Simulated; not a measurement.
# CoC2N2S2, PBEsol: a self-consistent calculation at fixed positions

Program: an electronic-structure code (development build), plane waves with its own PAW datasets. The cell matches entry 4330304 of the Crystallography Open Database, at 0.982 times its volume per atom.

## Input

Lengths are in Å, energies in eV and positions fractional. Keys for the starting density, mixing and convergence are left out.

```yaml
crystal:
  lattice:
    - [5.2653155, 1.85104718, 0.0]
    - [5.2653155, -1.85104718, 0.0]
    - [1.67490889, 0.0, -5.89465484]
  atoms:
    - { symbol: Co, position: [0.0, 0.0, 0.0] }
    - { symbol: C, position: [0.76443, 0.76443, 0.78138] }
    - { symbol: C, position: [0.23557, 0.23557, 0.21862] }
    - { symbol: "N", position: [0.86195, 0.86195, 0.82706] }
    - { symbol: "N", position: [0.13805, 0.13805, 0.17294] }
    - { symbol: S, position: [0.61852, 0.61852, 0.73194] }
    - { symbol: S, position: [0.38148, 0.38148, 0.26806] }
kpoints:
  mp_grid: { grid: [5, 5, 3], shift: [0.5, 0.5, 0.0] }
magnetization:
  spin_polarized: false
scf:
  occupations: { method: fermi_dirac, width: 0.0304 }
  lower_state_search: "off"
hamiltonian:
  pseudopotentials: { kind: paw }
  xc: pbesol
basis:
  ecutwfc: 420
```

## Result

- Free energy: -8110.5688 eV per cell, -1158.6527 eV per atom (its zero depends on the PAW datasets)
- Energy extrapolated to zero smearing: -8110.5577 eV per cell
- Valence electrons: 47
- k-points at the start of the run: 24
- Spin: not polarised

Electrons near each atom are the smooth valence density's integral over a sphere (radii in Å: Co 1.39, C 1.06, N 1.02, S 1.32). The spheres may overlap, only waves up to 11 Å⁻¹ are summed, and the values aren't ionic charges.

| Atom | Electrons |
|---|---|
| Co 1 | 16.56 |
| C 2 | 4.97 |
| C 3 | 4.97 |
| N 4 | 5.39 |
| N 5 | 5.39 |
| S 6 | 5.60 |
| S 7 | 5.60 |

Long-wave Fourier components of the smooth valence density, as its integral over the cell times exp(-iG·r), in electrons:

| h k l | d, Å | Re | Im |
|---|---|---|---|
| 0 0 1 | 5.895 | 19.9 | 0.00 |
| 1 1 0 | 5.065 | 8.07 | 0.00 |
| 1 1 1 | 4.497 | 12.5 | 0.00 |
| 0 1 0 | 3.477 | 14.0 | 0.00 |
| 1 0 0 | 3.477 | 14.0 | 0.00 |
| 1 1 -1 | 3.409 | 12.9 | 0.00 |
| 0 1 1 | 3.126 | 2.52 | 0.00 |
| 1 0 1 | 3.126 | 2.52 | 0.00 |
| 0 0 2 | 2.947 | -0.04 | 0.00 |
| 1 1 2 | 2.917 | 9.84 | 0.00 |
| 0 1 -1 | 2.879 | 26.3 | 0.00 |
| 1 0 -1 | 2.879 | 26.3 | 0.00 |
| 2 2 1 | 2.599 | 13.9 | 0.00 |
| 2 2 0 | 2.532 | 5.57 | 0.00 |

This state isn't known to be the ground state.
